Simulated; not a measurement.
# Sn2P4Zn2, PBE: a self-consistent calculation at fixed positions

Program: an electronic-structure code (development build), plane waves with its own PAW datasets. The cell is a known structure type with other elements put in, at an estimated volume. It was generated, and needn't be a real material.

## Input

Lengths are in Å, energies in eV and positions fractional. Keys for the starting density, mixing and convergence are left out.

```yaml
crystal:
  lattice:
    - [0.0, 5.731513, 0.0]
    - [5.731513, 0.0, 0.0]
    - [2.865756, 2.865756, -5.731513]
  atoms:
    - { symbol: Sn, position: [0.5, 0.5, 0.0] }
    - { symbol: Sn, position: [0.25, 0.75, 0.5] }
    - { symbol: P, position: [0.375, 0.362, 0.75] }
    - { symbol: P, position: [0.638, 0.125, 0.25] }
    - { symbol: P, position: [0.875, 0.888, 0.75] }
    - { symbol: P, position: [0.112, 0.625, 0.25] }
    - { symbol: Zn, position: [0.0, 0.0, 0.0] }
    - { symbol: Zn, position: [0.75, 0.25, 0.5] }
kpoints:
  mp_grid: { grid: [4, 4, 3], shift: [0.0, 0.0, 0.5] }
magnetization:
  spin_polarized: false
scf:
  occupations: { method: fermi_dirac }
  lower_state_search: "off"
hamiltonian:
  pseudopotentials: { kind: paw }
  xc: pbe
basis:
  ecutwfc: 420
```

## Result

- Free energy: -21710.8498 eV per cell, -2713.8562 eV per atom (its zero depends on the PAW datasets)
- Energy extrapolated to zero smearing: -21710.8496 eV per cell
- Valence electrons: 72
- k-points at the start of the run: 17
- Spin: not polarised

Electrons near each atom are the smooth valence density's integral over a sphere (radii in Å: Sn 1.40, P 1.39, Zn 1.40). The spheres may overlap, only waves up to 11 Å⁻¹ are summed, and the values aren't ionic charges.

| Atom | Electrons |
|---|---|
| Sn 1 | 12.36 |
| Sn 2 | 12.36 |
| P 3 | 4.54 |
| P 4 | 4.54 |
| P 5 | 4.54 |
| P 6 | 4.54 |
| Zn 7 | 11.34 |
| Zn 8 | 11.34 |

Long-wave Fourier components of the smooth valence density, as its integral over the cell times exp(-iG·r), in electrons:

| h k l | d, Å | Re | Im |
|---|---|---|---|
| 0 1 1 | 5.126 | -0.38 | -0.38 |
| 1 0 1 | 5.126 | -0.38 | 0.38 |
| 0 1 0 | 5.126 | -0.38 | 0.38 |
| 1 0 0 | 5.126 | -0.38 | -0.38 |
| 1 1 2 | 3.309 | 35.3 | -8.77 |
| 1 1 0 | 3.309 | 35.3 | 8.77 |
| 1 -1 1 | 3.309 | 35.3 | 8.77 |
| 1 -1 -1 | 3.309 | 35.3 | -8.77 |
| 0 0 2 | 2.866 | 25.6 | 0.00 |
| 0 2 1 | 2.866 | 25.7 | 0.00 |
| 2 0 1 | 2.866 | 25.7 | 0.00 |
| 1 2 1 | 2.501 | 0.37 | 0.71 |
| 1 2 2 | 2.501 | 0.37 | -0.71 |
| 1 -2 0 | 2.501 | 0.71 | -0.37 |

This state isn't known to be the ground state.
